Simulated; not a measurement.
# ZrP, r2SCAN: a self-consistent calculation at fixed positions

Program: an electronic-structure code (development build), plane waves with its own PAW datasets. The cell is a known structure type with other elements put in, at an estimated volume. It was generated, and needn't be a real material.

## Input

Lengths are in Å, energies in eV and positions fractional. Keys for the starting density, mixing and convergence are left out.

```yaml
crystal:
  lattice:
    - [0.0, 2.416777, 2.416777]
    - [2.416777, 0.0, 2.416777]
    - [2.416777, 2.416777, 0.0]
  atoms:
    - { symbol: Zr, position: [0.0, 0.0, 0.0] }
    - { symbol: P, position: [0.5, 0.5, 0.5] }
kpoints:
  mp_grid: { grid: [6, 6, 6], shift: [0.0, 0.0, 0.0] }
magnetization:
  spin_polarized: false
scf:
  occupations: { method: fermi_dirac, width: 0.0318 }
  lower_state_search: "off"
hamiltonian:
  pseudopotentials: { kind: paw }
  xc: r2scan
basis:
  ecutwfc: 500
```

## Result

- Free energy: -4955.7867 eV per cell, -2477.8934 eV per atom (its zero depends on the PAW datasets)
- Energy extrapolated to zero smearing: -4955.7835 eV per cell
- Valence electrons: 17
- k-points at the start of the run: 16
- Spin: not polarised

Electrons near each atom are the smooth valence density's integral over a sphere (radii in Å: Zr 1.40, P 1.39). The spheres may overlap, only waves up to 11 Å⁻¹ are summed, and the values aren't ionic charges.

| Atom | Electrons |
|---|---|
| Zr 1 | 10.80 |
| P 2 | 5.56 |

Long-wave Fourier components of the smooth valence density, as its integral over the cell times exp(-iG·r), in electrons:

| h k l | d, Å | Re | Im |
|---|---|---|---|
| 0 0 1 | 2.791 | 3.89 | 0.00 |
| 0 1 0 | 2.791 | 3.89 | 0.00 |
| 1 0 0 | 2.791 | 3.89 | 0.00 |
| 1 1 1 | 2.791 | 3.89 | 0.00 |
| 0 1 1 | 2.417 | 5.46 | 0.00 |
| 1 0 1 | 2.417 | 5.46 | 0.00 |
| 1 1 0 | 2.417 | 5.46 | 0.00 |
| 0 1 -1 | 1.709 | 2.10 | 0.00 |
| 1 0 -1 | 1.709 | 2.10 | 0.00 |
| 1 1 2 | 1.709 | 2.10 | 0.00 |
| 1 -1 0 | 1.709 | 2.10 | 0.00 |
| 1 2 1 | 1.709 | 2.10 | 0.00 |
| 2 1 1 | 1.709 | 2.10 | 0.00 |
| 0 1 2 | 1.457 | 1.51 | 0.00 |

This state isn't known to be the ground state.
